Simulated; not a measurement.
# Cu8La8Mg4, r2SCAN: a self-consistent calculation at fixed positions

Program: an electronic-structure code (development build), plane waves with its own PAW datasets. The cell is a slab in vacuum. It was generated, and needn't be a real material.

## Input

Lengths are in Å, energies in eV and positions fractional. Keys for the starting density, mixing and convergence are left out.

```yaml
crystal:
  lattice:
    - [8.107605, 0.0, 0.0]
    - [-0.047559, 4.075298, 0.0]
    - [0.0, 0.0, 24.572041]
  atoms:
    - { symbol: Cu, position: [0.617397, 0.031088, 0.117118], spin: 1.0 }
    - { symbol: Cu, position: [0.611002, 0.976203, 0.443826], spin: 1.0 }
    - { symbol: Cu, position: [0.855521, 0.015471, 0.268491], spin: 1.0 }
    - { symbol: Cu, position: [0.877828, 0.95281, 0.616379], spin: 1.0 }
    - { symbol: Cu, position: [0.388996, 0.945998, 0.179489], spin: 1.0 }
    - { symbol: Cu, position: [0.36878, 0.962965, 0.527818], spin: 1.0 }
    - { symbol: Cu, position: [0.098283, 0.021202, 0.023235], spin: 1.0 }
    - { symbol: Cu, position: [0.139293, 0.022435, 0.352627], spin: 1.0 }
    - { symbol: La, position: [0.83303, 0.533205, 0.050827] }
    - { symbol: La, position: [0.820757, 0.464839, 0.380293] }
    - { symbol: La, position: [0.635457, 0.513512, 0.215379] }
    - { symbol: La, position: [0.65199, 0.405586, 0.536442] }
    - { symbol: La, position: [0.175117, 0.461931, 0.262259] }
    - { symbol: La, position: [0.138107, 0.470615, 0.600645] }
    - { symbol: La, position: [0.338645, 0.512231, 0.087524] }
    - { symbol: La, position: [0.343803, 0.421908, 0.412063] }
    - { symbol: Mg, position: [0.999406, 0.994316, 0.156152] }
    - { symbol: Mg, position: [0.003351, 0.99847, 0.482058] }
    - { symbol: Mg, position: [0.479812, 0.973872, 0.314704] }
    - { symbol: Mg, position: [0.477236, 0.920657, 0.651413] }
kpoints:
  mp_grid: { grid: [3, 5, 1], shift: [0.0, 0.5, 0.0] }
magnetization:
  spin_polarized: true
scf:
  occupations: { method: cold, width: 0.0433 }
hamiltonian:
  pseudopotentials: { kind: paw }
  xc: r2scan
basis:
  ecutwfc: 500
```

## Result

- Free energy: -110870.0529 eV per cell, -5543.5026 eV per atom (its zero depends on the PAW datasets)
- Energy extrapolated to zero smearing: -110870.0546 eV per cell
- Valence electrons: 280
- k-points at the start of the run: 8
- Spin: collinear

Electrons near each atom are the smooth valence density's integral over a sphere (radii in Å: Cu 1.40, La 1.40, Mg 1.40). The spheres may overlap, only waves up to 11 Å⁻¹ are summed, and the values aren't ionic charges. The spin moments are the program's own, from other spheres that don't overlap.

| Atom | Electrons | Spin moment, μB |
|---|---|---|
| Cu 1 | 18.47 | 0.00 |
| Cu 2 | 18.46 | 0.00 |
| Cu 3 | 18.34 | 0.00 |
| Cu 4 | 18.25 | 0.01 |
| Cu 5 | 18.51 | 0.00 |
| Cu 6 | 18.30 | 0.00 |
| Cu 7 | 18.24 | 0.00 |
| Cu 8 | 18.46 | 0.00 |
| La 9 | 8.14 | -0.01 |
| La 10 | 8.12 | -0.01 |
| La 11 | 8.19 | 0.00 |
| La 12 | 8.13 | 0.00 |
| La 13 | 8.14 | -0.01 |
| La 14 | 8.12 | 0.01 |
| La 15 | 8.14 | 0.00 |
| La 16 | 8.19 | 0.00 |
| Mg 17 | 8.77 | -0.01 |
| Mg 18 | 8.75 | 0.00 |
| Mg 19 | 8.89 | 0.00 |
| Mg 20 | 8.68 | -0.01 |

Long-wave Fourier components of the smooth valence density, as its integral over the cell times exp(-iG·r), in electrons:

| h k l | d, Å | Re | Im |
|---|---|---|---|
| 0 0 1 | 24.572 | -52.6 | -102 |
| 0 0 2 | 12.286 | 25.2 | -50.8 |
| 0 0 3 | 8.191 | 0.24 | -0.64 |
| 1 0 0 | 8.107 | -5.47 | -1.39 |
| 1 0 1 | 7.699 | 9.55 | 4.21 |
| 1 0 -1 | 7.699 | 13.1 | -11.5 |
| 1 0 2 | 6.767 | 7.10 | 5.26 |
| 1 0 -2 | 6.767 | -8.10 | -18.7 |
| 0 0 4 | 6.143 | -16.3 | -18.7 |
| 1 0 3 | 5.762 | 51.4 | 10.8 |
| 1 0 -3 | 5.762 | 53.3 | -23.5 |
| 0 0 5 | 4.914 | 10.7 | -14.4 |
| 1 0 4 | 4.896 | -0.70 | -35.7 |
| 1 0 -4 | 4.896 | 18.5 | 25.8 |

This state isn't known to be the ground state.
